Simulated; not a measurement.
# CoO3Sr, PBEsol: a self-consistent calculation at fixed positions

Program: an electronic-structure code (development build), plane waves with its own PAW datasets. The cell is a known structure type with other elements put in, at an estimated volume. It was generated, and needn't be a real material.

## Input

Lengths are in Å, energies in eV and positions fractional. Keys for the starting density, mixing and convergence are left out.

```yaml
crystal:
  lattice:
    - [3.83248921, 0.0, 0.0]
    - [0.0, 3.83248921, 0.0]
    - [0.0, 0.0, 3.83248921]
  atoms:
    - { symbol: Co, position: [0.0, 0.0, 0.0], spin: -0.33 }
    - { symbol: O, position: [0.5, 0.0, 0.0] }
    - { symbol: O, position: [0.0, 0.5, 0.0] }
    - { symbol: O, position: [0.0, 0.0, 0.5] }
    - { symbol: Sr, position: [0.5, 0.5, 0.5] }
kpoints:
  mp_grid: { grid: [5, 5, 5], shift: [0.0, 0.0, 0.0] }
magnetization:
  spin_polarized: true
scf:
  occupations: { method: fermi_dirac, width: 0.0156 }
  lower_state_search: "off"
hamiltonian:
  pseudopotentials: { kind: paw }
  xc: pbesol
basis:
  ecutwfc: 420
```

## Result

- Free energy: -10269.0245 eV per cell, -2053.8049 eV per atom (its zero depends on the PAW datasets)
- Valence electrons: 45
- Spin: collinear
- Total spin moment of the cell: about -2.1 μB

Electrons near each atom are the smooth valence density's integral over a sphere (radii in Å: Co 1.39, O 0.95, Sr 1.40). The spheres may overlap, only waves up to 11 Å⁻¹ are summed, and the values aren't ionic charges. The spin moments are the program's own, from other spheres that don't overlap.

| Atom | Electrons | Spin moment, μB |
|---|---|---|
| Co 1 | 17.71 | -1.49 |
| O 2 | 5.62 | -0.14 |
| O 3 | 5.62 | -0.14 |
| O 4 | 5.62 | -0.14 |
| Sr 5 | 8.02 | -0.01 |

Long-wave Fourier components of the smooth valence density, as its integral over the cell times exp(-iG·r), in electrons:

| h k l | d, Å | Re | Im |
|---|---|---|---|
| 0 0 1 | 3.833 | 12.7 | 0.00 |
| 0 1 0 | 3.833 | 12.7 | 0.00 |
| 1 0 0 | 3.833 | 12.7 | 0.00 |
| 0 1 1 | 2.710 | 11.6 | 0.00 |
| 0 1 -1 | 2.710 | 11.6 | 0.00 |
| 1 0 1 | 2.710 | 11.6 | 0.00 |
| 1 0 -1 | 2.710 | 11.6 | 0.00 |
| 1 1 0 | 2.710 | 11.6 | 0.00 |
| 1 -1 0 | 2.710 | 11.6 | 0.00 |
| 1 1 1 | 2.213 | -2.82 | 0.00 |
| 1 1 -1 | 2.213 | -2.82 | 0.00 |
| 1 -1 1 | 2.213 | -2.82 | 0.00 |
| 1 -1 -1 | 2.213 | -2.82 | 0.00 |
| 0 0 2 | 1.916 | 19.5 | 0.00 |

This state isn't known to be the ground state.
